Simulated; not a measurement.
# RuO2Ca2Br2, a composed functional: a self-consistent calculation at fixed positions

Program: an electronic-structure code (development build), plane waves with its own PAW datasets. The cell is a known structure type with other elements put in, at an estimated volume. It was generated, and needn't be a real material.

## Input

Lengths are in Å, energies in eV and positions fractional. Keys for the starting density, mixing and convergence are left out.

```yaml
crystal:
  lattice:
    - [0.0, 3.933071, 0.0]
    - [3.933071, 0.0, 0.0]
    - [1.966535, 1.966535, -8.761359]
  atoms:
    - { symbol: Ru, position: [0.0, 0.0, 0.0] }
    - { symbol: O, position: [0.5, 0.0, 0.0] }
    - { symbol: O, position: [0.0, 0.5, 0.0] }
    - { symbol: Ca, position: [0.4097, 0.4097, 0.1806] }
    - { symbol: Ca, position: [0.5903, 0.5903, 0.8194] }
    - { symbol: Br, position: [0.1707, 0.1707, 0.6586] }
    - { symbol: Br, position: [0.8293, 0.8293, 0.3414] }
kpoints:
  mp_grid: { grid: [5, 5, 2], shift: [0.0, 0.0, 0.0] }
magnetization:
  spin_polarized: false
scf:
  occupations: { method: gaussian, width: 0.0153 }
  lower_state_search: "off"
hamiltonian:
  pseudopotentials: { kind: paw }
  xc: { exchange: pbe, correlation: pbe }
basis:
  ecutwfc: 420
```

## Result

- Free energy: -16219.9613 eV per cell, -2317.1373 eV per atom (its zero depends on the PAW datasets)
- Energy extrapolated to zero smearing: -16219.9600 eV per cell
- Valence electrons: 62
- k-points at the start of the run: 18
- Spin: not polarised

Electrons near each atom are the smooth valence density's integral over a sphere (radii in Å: Ru 1.40, O 0.95, Ca 1.40, Br 1.40). The spheres may overlap, only waves up to 11 Å⁻¹ are summed, and the values aren't ionic charges.

| Atom | Electrons |
|---|---|
| Ru 1 | 15.71 |
| O 2 | 5.75 |
| O 3 | 5.75 |
| Ca 4 | 8.44 |
| Ca 5 | 8.44 |
| Br 6 | 6.10 |
| Br 7 | 6.10 |

Long-wave Fourier components of the smooth valence density, as its integral over the cell times exp(-iG·r), in electrons:

| h k l | d, Å | Re | Im |
|---|---|---|---|
| 0 0 1 | 8.761 | 27.4 | 0.00 |
| 0 0 2 | 4.381 | 9.91 | 0.00 |
| 0 1 0 | 3.838 | 4.29 | 0.00 |
| 0 1 1 | 3.838 | 4.29 | 0.00 |
| 1 0 0 | 3.838 | 4.29 | 0.00 |
| 1 0 1 | 3.838 | 4.29 | 0.00 |
| 0 1 2 | 3.262 | 5.15 | 0.00 |
| 1 0 2 | 3.262 | 5.15 | 0.00 |
| 0 1 -1 | 3.262 | 5.16 | 0.00 |
| 1 0 -1 | 3.262 | 5.16 | 0.00 |
| 0 0 3 | 2.921 | 12.7 | 0.00 |
| 1 1 1 | 2.781 | 15.9 | 0.00 |
| 1 -1 0 | 2.781 | 15.9 | 0.00 |
| 1 1 0 | 2.651 | 2.34 | 0.00 |

This state isn't known to be the ground state.
